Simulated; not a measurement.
# ScRu, a composed functional: a self-consistent calculation at fixed positions

Program: an electronic-structure code (development build), plane waves with its own PAW datasets. The cell matches entry 1523180 of the Crystallography Open Database, at 1.001 times its volume per atom.

## Input

Lengths are in Å, energies in eV and positions fractional. Keys for the starting density, mixing and convergence are left out.

```yaml
crystal:
  lattice:
    - [3.20453, 0.0, 0.0]
    - [0.0, 3.20453, 0.0]
    - [0.0, 0.0, 3.20453]
  atoms:
    - { symbol: Sc, position: [0.5, 0.5, 0.5] }
    - { symbol: Ru, position: [0.0, 0.0, 0.0] }
kpoints:
  mp_grid: { grid: [4, 4, 4], shift: [0, 0, 0] }
magnetization:
  spin_polarized: false
scf:
  occupations: { method: fermi_dirac }
hamiltonian:
  pseudopotentials: { kind: paw }
  xc: { preset: r2scan0, exx: 0.181 }
basis:
  ecutwfc: 500
```

## Result

The hybrid ran on the mesh above. Its free energy and density were then corrected to a 6×6×6 mesh, by adding the change that an r2SCAN run showed between the two meshes.

- Free energy: -8030.8101 eV per cell, -4015.4051 eV per atom (its zero depends on the PAW datasets)
- Valence electrons: 27
- k-points at the start of the run: 10
- Spin: not polarised

Electrons near each atom are the smooth valence density's integral over a sphere (radii in Å: Sc 1.40, Ru 1.40). The spheres may overlap, only waves up to 11 Å⁻¹ are summed, and the values aren't ionic charges.

| Atom | Electrons |
|---|---|
| Sc 1 | 9.77 |
| Ru 2 | 15.24 |

Long-wave Fourier components of the smooth valence density, as its integral over the cell times exp(-iG·r), in electrons:

| h k l | d, Å | Re | Im |
|---|---|---|---|
| 0 0 1 | 3.204 | 3.64 | 0.00 |
| 0 1 0 | 3.204 | 3.64 | 0.00 |
| 1 0 0 | 3.204 | 3.64 | 0.00 |
| 0 1 1 | 2.266 | 11.7 | 0.00 |
| 0 1 -1 | 2.266 | 11.7 | 0.00 |
| 1 0 1 | 2.266 | 11.7 | 0.00 |
| 1 0 -1 | 2.266 | 11.7 | 0.00 |
| 1 1 0 | 2.266 | 11.7 | 0.00 |
| 1 -1 0 | 2.266 | 11.7 | 0.00 |
| 1 1 1 | 1.850 | 1.39 | 0.00 |
| 1 1 -1 | 1.850 | 1.39 | 0.00 |
| 1 -1 1 | 1.850 | 1.39 | 0.00 |
| 1 -1 -1 | 1.850 | 1.39 | 0.00 |
| 0 0 2 | 1.602 | 6.33 | 0.00 |

This state isn't known to be the ground state.
